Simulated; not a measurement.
# Sc2Pt2Si2, a composed functional: a self-consistent calculation at fixed positions

Program: an electronic-structure code (development build), plane waves with its own PAW datasets. The cell is a known structure type with other elements put in, at an estimated volume. It was generated, and needn't be a real material.

## Input

Lengths are in Å, energies in eV and positions fractional. Keys for the starting density, mixing and convergence are left out.

```yaml
crystal:
  lattice:
    - [4.074065, 0.0, 0.0]
    - [-2.037033, 3.528245, 0.0]
    - [0.0, 0.0, 6.580215]
  atoms:
    - { symbol: Sc, position: [0.0, 0.0, 0.5] }
    - { symbol: Pt, position: [0.6667, 0.3333, 0.2158] }
    - { symbol: Pt, position: [0.6666, 0.3333, 0.7842] }
    - { symbol: Sc, position: [0.0, 0.0, 0.0] }
    - { symbol: Si, position: [0.3333, 0.6667, 0.297] }
    - { symbol: Si, position: [0.3334, 0.6667, 0.703] }
kpoints:
  mp_grid: { grid: [5, 5, 3], shift: [0.0, 0.0, 0.5] }
magnetization:
  spin_polarized: false
scf:
  occupations: { method: fermi_dirac }
  lower_state_search: "off"
hamiltonian:
  pseudopotentials: { kind: paw }
  xc: { exchange: r2scan, correlation: pbe }
basis:
  ecutwfc: 500
```

## Result

- Free energy: -30635.4599 eV per cell, -5105.9100 eV per atom (its zero depends on the PAW datasets)
- Energy extrapolated to zero smearing: -30635.4056 eV per cell
- Valence electrons: 66
- k-points at the start of the run: 24
- Spin: not polarised

Electrons near each atom are the smooth valence density's integral over a sphere (radii in Å: Sc 1.40, Pt 1.40, Si 1.40). The spheres may overlap, only waves up to 11 Å⁻¹ are summed, and the values aren't ionic charges.

| Atom | Electrons |
|---|---|
| Sc 1 | 9.72 |
| Pt 2 | 17.40 |
| Pt 3 | 17.40 |
| Sc 4 | 9.71 |
| Si 5 | 3.89 |
| Si 6 | 3.89 |

Long-wave Fourier components of the smooth valence density, as the integral over the cell of the density times exp(-iG·r), in electrons:

| h k l | d, Å | Re | Im |
|---|---|---|---|
| 0 0 1 | 6.580 | 5.04 | 0.00 |
| 0 1 0 | 3.528 | 0.28 | -18.8 |
| 1 0 0 | 3.528 | 0.27 | 18.8 |
| 1 -1 0 | 3.528 | 0.27 | -18.8 |
| 0 0 2 | 3.290 | -10.2 | 0.00 |
| 0 1 1 | 3.110 | -2.02 | -4.79 |
| 0 1 -1 | 3.110 | -2.02 | -4.79 |
| 1 0 1 | 3.110 | -2.02 | 4.78 |
| 1 0 -1 | 3.110 | -2.03 | 4.79 |
| 1 -1 1 | 3.110 | -2.02 | -4.78 |
| 1 -1 -1 | 3.110 | -2.03 | -4.79 |
| 0 1 2 | 2.406 | 18.2 | 12.7 |
| 0 1 -2 | 2.406 | 18.2 | 12.7 |
| 1 0 2 | 2.406 | 18.2 | -12.7 |

This state isn't known to be the ground state.
